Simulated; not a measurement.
# Bi4Pb2CdS9, PBE: a self-consistent calculation at fixed positions

Program: an electronic-structure code (development build), plane waves with its own PAW datasets. The cell is strained, with displaced atoms. It was generated, and needn't be a real material.

## Input

Lengths are in Å, energies in eV and positions fractional. Keys for the starting density, mixing and convergence are left out.

```yaml
crystal:
  lattice:
    - [0.015215, 3.994952, 5.9e-05]
    - [6.604386, -1.972523, -0.008772]
    - [2.63034, 0.00963, -14.830201]
  atoms:
    - { symbol: Bi, position: [0.709107, 0.490135, 0.879521] }
    - { symbol: Bi, position: [0.158868, 0.499421, 0.139821] }
    - { symbol: Bi, position: [0.361327, 0.691209, 0.570819] }
    - { symbol: Bi, position: [0.712181, 0.31693, 0.424657] }
    - { symbol: Pb, position: [0.049791, 0.086828, 0.672249] }
    - { symbol: Pb, position: [0.889229, 0.889258, 0.324763] }
    - { symbol: Cd, position: [0.008058, 0.036229, 0.004086] }
    - { symbol: S, position: [0.615319, 0.264984, 0.040585] }
    - { symbol: S, position: [0.367835, 0.705242, 0.938604] }
    - { symbol: S, position: [0.058892, 0.234233, 0.820931] }
    - { symbol: S, position: [0.929047, 0.746343, 0.167413] }
    - { symbol: S, position: [0.036503, 0.0051, 0.506649] }
    - { symbol: S, position: [0.792222, 0.455649, 0.607939] }
    - { symbol: S, position: [0.344662, 0.599751, 0.3681] }
    - { symbol: S, position: [0.346534, 0.757562, 0.737439] }
    - { symbol: S, position: [0.601068, 0.1777, 0.287219] }
kpoints:
  mp_grid: { grid: [5, 3, 2], shift: [0.0, 0.5, 0.5] }
magnetization:
  spin_polarized: false
scf:
  occupations: { method: gaussian, width: 0.0409 }
  lower_state_search: "off"
hamiltonian:
  pseudopotentials: { kind: paw }
  xc: pbe
basis:
  ecutwfc: 420
```

## Result

- Free energy: -89774.6376 eV per cell, -5610.9148 eV per atom (its zero depends on the PAW datasets)
- Energy extrapolated to zero smearing: -89774.6376 eV per cell
- Valence electrons: 162
- k-points at the start of the run: 15
- Spin: not polarised

Electrons near each atom are the smooth valence density's integral over a sphere (radii in Å: Bi 1.40, Pb 1.40, Cd 1.40, S 1.32). The spheres may overlap, only waves up to 11 Å⁻¹ are summed, and the values aren't ionic charges.

| Atom | Electrons |
|---|---|
| Bi 1 | 12.70 |
| Bi 2 | 12.78 |
| Bi 3 | 12.83 |
| Bi 4 | 12.76 |
| Pb 5 | 11.95 |
| Pb 6 | 12.07 |
| Cd 7 | 18.55 |
| S 8 | 5.32 |
| S 9 | 5.25 |
| S 10 | 5.27 |
| S 11 | 5.49 |
| S 12 | 5.33 |
| S 13 | 5.42 |
| S 14 | 5.37 |
| S 15 | 5.21 |
| S 16 | 5.42 |

Long-wave Fourier components of the smooth valence density, as its integral over the cell times exp(-iG·r), in electrons:

| h k l | d, Å | Re | Im |
|---|---|---|---|
| 0 0 1 | 14.827 | 1.26 | -1.46 |
| 0 0 2 | 7.413 | 16.9 | 1.43 |
| 0 1 0 | 6.509 | -1.11 | -1.43 |
| 0 1 1 | 6.388 | 1.27 | -5.50 |
| 0 1 -1 | 5.608 | -1.76 | -5.81 |
| 0 1 2 | 5.383 | 11.1 | -7.71 |
| 0 0 3 | 4.942 | 17.6 | 3.18 |
| 0 1 -2 | 4.513 | -4.25 | -4.06 |
| 0 1 3 | 4.319 | 22.3 | -8.04 |
| 1 0 0 | 3.827 | 24.3 | 4.29 |
| 1 -1 0 | 3.811 | 11.8 | 6.15 |
| 1 0 1 | 3.753 | 20.4 | -5.55 |
| 1 -1 -1 | 3.738 | 14.3 | -6.71 |
| 0 0 4 | 3.707 | -12.4 | -1.93 |

This state isn't known to be the ground state.
